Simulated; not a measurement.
# CsCdCl3, PBE0: a self-consistent calculation at fixed positions

Program: an electronic-structure code (development build), plane waves with its own PAW datasets. The cell matches entry 1010123 of the Crystallography Open Database, at 1.025 times its volume per atom.

## Input

Lengths are in Å, energies in eV and positions fractional. Keys for the starting density, mixing and convergence are left out.

```yaml
crystal:
  lattice:
    - [5.24229, 0.0, 0.0]
    - [0.0, 5.24229, 0.0]
    - [0.0, 0.0, 5.24229]
  atoms:
    - { symbol: Cs, position: [0.0, 0.0, 0.0] }
    - { symbol: Cd, position: [0.5, 0.5, 0.5] }
    - { symbol: Cl, position: [0.0, 0.5, 0.5] }
    - { symbol: Cl, position: [0.5, 0.0, 0.5] }
    - { symbol: Cl, position: [0.5, 0.5, 0.0] }
kpoints:
  mp_grid: { grid: [2, 2, 2], shift: [0, 0, 0] }
magnetization:
  spin_polarized: false
scf:
  occupations: { method: cold, width: 0.2588 }
hamiltonian:
  pseudopotentials: { kind: paw }
  xc: pbe0
basis:
  ecutwfc: 420
```

## Result

The hybrid ran on the mesh above. Its free energy and density were then corrected to a 4×4×4 mesh, by adding the change that a PBE run showed between the two meshes.

- Free energy: -17181.1527 eV per cell, -3436.2305 eV per atom (its zero depends on the PAW datasets)
- Valence electrons: 50
- k-points at the start of the run: 4
- Spin: not polarised

Electrons near each atom are the smooth valence density's integral over a sphere (radii in Å: Cs 1.40, Cd 1.40, Cl 1.28). The spheres may overlap, only waves up to 11 Å⁻¹ are summed, and the values aren't ionic charges.

| Atom | Electrons |
|---|---|
| Cs 1 | 6.68 |
| Cd 2 | 18.55 |
| Cl 3 | 6.25 |
| Cl 4 | 6.25 |
| Cl 5 | 6.25 |

Long-wave Fourier components of the smooth valence density, as its integral over the cell times exp(-iG·r), in electrons:

| h k l | d, Å | Re | Im |
|---|---|---|---|
| 0 0 1 | 5.242 | -16.7 | 0.00 |
| 0 1 0 | 5.242 | -16.7 | 0.00 |
| 1 0 0 | 5.242 | -16.7 | 0.00 |
| 0 1 1 | 3.707 | 14.7 | 0.00 |
| 0 1 -1 | 3.707 | 14.7 | 0.00 |
| 1 0 1 | 3.707 | 14.7 | 0.00 |
| 1 0 -1 | 3.707 | 14.7 | 0.00 |
| 1 1 0 | 3.707 | 14.7 | 0.00 |
| 1 -1 0 | 3.707 | 14.7 | 0.00 |
| 1 1 1 | 3.027 | 0.29 | 0.00 |
| 1 1 -1 | 3.027 | 0.29 | 0.00 |
| 1 -1 1 | 3.027 | 0.29 | 0.00 |
| 1 -1 -1 | 3.027 | 0.29 | 0.00 |
| 0 0 2 | 2.621 | 22.8 | 0.00 |

This state isn't known to be the ground state.
